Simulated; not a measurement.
# Er4Mn8, r2SCAN: a self-consistent calculation at fixed positions

Program: an electronic-structure code (development build), plane waves with its own PAW datasets. The cell is a known structure type with other elements put in, at an estimated volume. It was generated, and needn't be a real material.

## Input

Lengths are in Å, energies in eV and positions fractional. Keys for the starting density, mixing and convergence are left out.

```yaml
crystal:
  lattice:
    - [5.137699, 0.0, 0.0]
    - [-2.56885, 4.449381, 0.0]
    - [0.0, 0.0, 8.447632]
  atoms:
    - { symbol: Er, position: [0.3333, 0.6667, 0.063] }
    - { symbol: Er, position: [0.6666, 0.3333, 0.563] }
    - { symbol: Er, position: [0.3333, 0.6667, 0.437] }
    - { symbol: Er, position: [0.6667, 0.3334, 0.937] }
    - { symbol: Mn, position: [0.833, 0.666, 0.25] }
    - { symbol: Mn, position: [0.167, 0.833, 0.75] }
    - { symbol: Mn, position: [0.334, 0.167, 0.25] }
    - { symbol: Mn, position: [0.167, 0.334, 0.75] }
    - { symbol: Mn, position: [0.833, 0.167, 0.25] }
    - { symbol: Mn, position: [0.666, 0.833, 0.75] }
    - { symbol: Mn, position: [0.0, 0.0, 0.0] }
    - { symbol: Mn, position: [0.0, 0.0, 0.5] }
kpoints:
  mp_grid: { grid: [4, 4, 2], shift: [0.0, 0.0, 0.5] }
magnetization:
  spin_polarized: false
scf:
  occupations: { method: gaussian, width: 0.0666 }
hamiltonian:
  pseudopotentials: { kind: paw }
  xc: r2scan
basis:
  ecutwfc: 500
```

## Result

- Free energy: -79610.6920 eV per cell, -6634.2243 eV per atom (its zero depends on the PAW datasets)
- Energy extrapolated to zero smearing: -79610.5918 eV per cell
- Valence electrons: 208
- k-points at the start of the run: 16 (the crystal's symmetry wasn't imposed)
- Spin: not polarised

Electrons near each atom are the smooth valence density's integral over a sphere (radii in Å: Er 1.40, Mn 1.40). The spheres may overlap, only waves up to 11 Å⁻¹ are summed, and the values aren't ionic charges.

| Atom | Electrons |
|---|---|
| Er 1 | 20.15 |
| Er 2 | 20.15 |
| Er 3 | 20.15 |
| Er 4 | 20.15 |
| Mn 5 | 14.67 |
| Mn 6 | 14.67 |
| Mn 7 | 14.67 |
| Mn 8 | 14.67 |
| Mn 9 | 14.67 |
| Mn 10 | 14.67 |
| Mn 11 | 14.66 |
| Mn 12 | 14.66 |

Long-wave Fourier components of the smooth valence density, as its integral over the cell times exp(-iG·r), in electrons:

| h k l | d, Å | Re | Im |
|---|---|---|---|
| 0 1 0 | 4.449 | 1.96 | 0.01 |
| 1 -1 0 | 4.449 | 1.95 | -0.01 |
| 1 0 0 | 4.449 | 1.96 | -0.01 |
| 0 0 2 | 4.224 | -0.42 | 0.00 |
| 0 1 1 | 3.937 | 1.65 | 0.00 |
| 0 1 -1 | 3.937 | -1.66 | 0.01 |
| 1 -1 1 | 3.937 | 1.65 | 0.01 |
| 1 -1 -1 | 3.937 | -1.65 | -0.01 |
| 1 0 1 | 3.937 | -1.65 | 0.00 |
| 1 0 -1 | 3.937 | 1.66 | 0.01 |
| 0 1 2 | 3.063 | -9.92 | 0.00 |
| 0 1 -2 | 3.063 | -9.91 | 0.01 |
| 1 -1 2 | 3.063 | -9.92 | -0.01 |
| 1 -1 -2 | 3.063 | -9.92 | -0.01 |

This state isn't known to be the ground state.
